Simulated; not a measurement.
# PtNiF6, r2SCAN +U: a self-consistent calculation at fixed positions

Program: an electronic-structure code (development build), plane waves with its own PAW datasets. The cell is a known structure type with other elements put in, then strained and with its atoms displaced. It was generated, and needn't be a real material.

## Input

Lengths are in Å, energies in eV and positions fractional. Keys for the starting density, mixing and convergence are left out.

```yaml
crystal:
  lattice:
    - [5.042336, -0.008502, -0.016693]
    - [-2.528532, 4.340104, -0.02156]
    - [-0.01046, -2.922359, 4.637136]
  atoms:
    - { symbol: Pt, position: [0.002102, 0.005129, 0.997174] }
    - { symbol: Ni, position: [0.518665, 0.012027, 0.490378] }
    - { symbol: F, position: [0.253958, 0.899486, 0.753038] }
    - { symbol: F, position: [0.889759, 0.142442, 0.772285] }
    - { symbol: F, position: [0.637046, 0.504084, 0.743135] }
    - { symbol: F, position: [0.761999, 0.13276, 0.251159] }
    - { symbol: F, position: [0.116347, 0.906087, 0.24384] }
    - { symbol: F, position: [0.359418, 0.484831, 0.233747] }
kpoints:
  mp_grid: { grid: [4, 5, 4], shift: [0.0, 0.0, 0.0] }
magnetization:
  spin_polarized: true
scf:
  occupations: { method: cold, width: 0.214 }
hamiltonian:
  pseudopotentials: { kind: paw }
  xc: r2scan
  hubbard:
    projectors: all-electron-ortho-atomic
    sites: [{ species: Ni, l: d, u: 6.04, j: 0.82 }]
basis:
  ecutwfc: 500
```

## Result

- Free energy: -23237.0193 eV per cell, -2904.6274 eV per atom (its zero depends on the PAW datasets)
- Energy extrapolated to zero smearing: -23237.0193 eV per cell
- Valence electrons: 78
- k-points at the start of the run: 42
- Spin: collinear
- Total spin moment of the cell: about 2.0 μB

Electrons near each atom are the smooth valence density's integral over a sphere (radii in Å: Pt 1.40, Ni 1.38, F 0.96). The spheres may overlap, only waves up to 11 Å⁻¹ are summed, and the values aren't ionic charges. The spin moments are the program's own, from other spheres that don't overlap.

| Atom | Electrons | Spin moment, μB |
|---|---|---|
| Pt 1 | 18.04 | 0.02 |
| Ni 2 | 17.51 | 1.76 |
| F 3 | 6.76 | 0.01 |
| F 4 | 6.81 | 0.02 |
| F 5 | 6.79 | 0.02 |
| F 6 | 6.79 | 0.02 |
| F 7 | 6.84 | 0.01 |
| F 8 | 6.82 | 0.01 |

Eigenvalues of the Hubbard occupation matrices (spin up; spin down):

- Ni 2 3d: 0.99 0.99 1.00 1.00 1.00; 0.06 0.08 1.00 1.00 1.00

Long-wave Fourier components of the smooth valence density, as its integral over the cell times exp(-iG·r), in electrons:

| h k l | d, Å | Re | Im |
|---|---|---|---|
| 0 0 1 | 4.617 | 0.09 | -0.68 |
| 1 -1 0 | 4.162 | 0.12 | 0.44 |
| 0 1 -1 | 4.154 | -0.48 | 1.40 |
| 1 0 0 | 4.137 | 0.02 | 1.31 |
| 1 0 -1 | 3.706 | 32.0 | -2.77 |
| 1 -1 1 | 3.695 | 32.9 | 0.54 |
| 0 1 0 | 3.652 | 32.1 | -4.13 |
| 0 1 -2 | 2.724 | 16.1 | -3.28 |
| 1 -1 -1 | 2.711 | 17.3 | 0.77 |
| 1 0 1 | 2.693 | 18.4 | -1.58 |
| 2 -1 0 | 2.521 | 9.03 | -2.55 |
| 1 -2 1 | 2.511 | 7.14 | -0.13 |
| 1 1 -1 | 2.504 | 6.57 | -2.52 |
| 1 0 -2 | 2.350 | -3.06 | 1.06 |

This state isn't known to be the ground state.
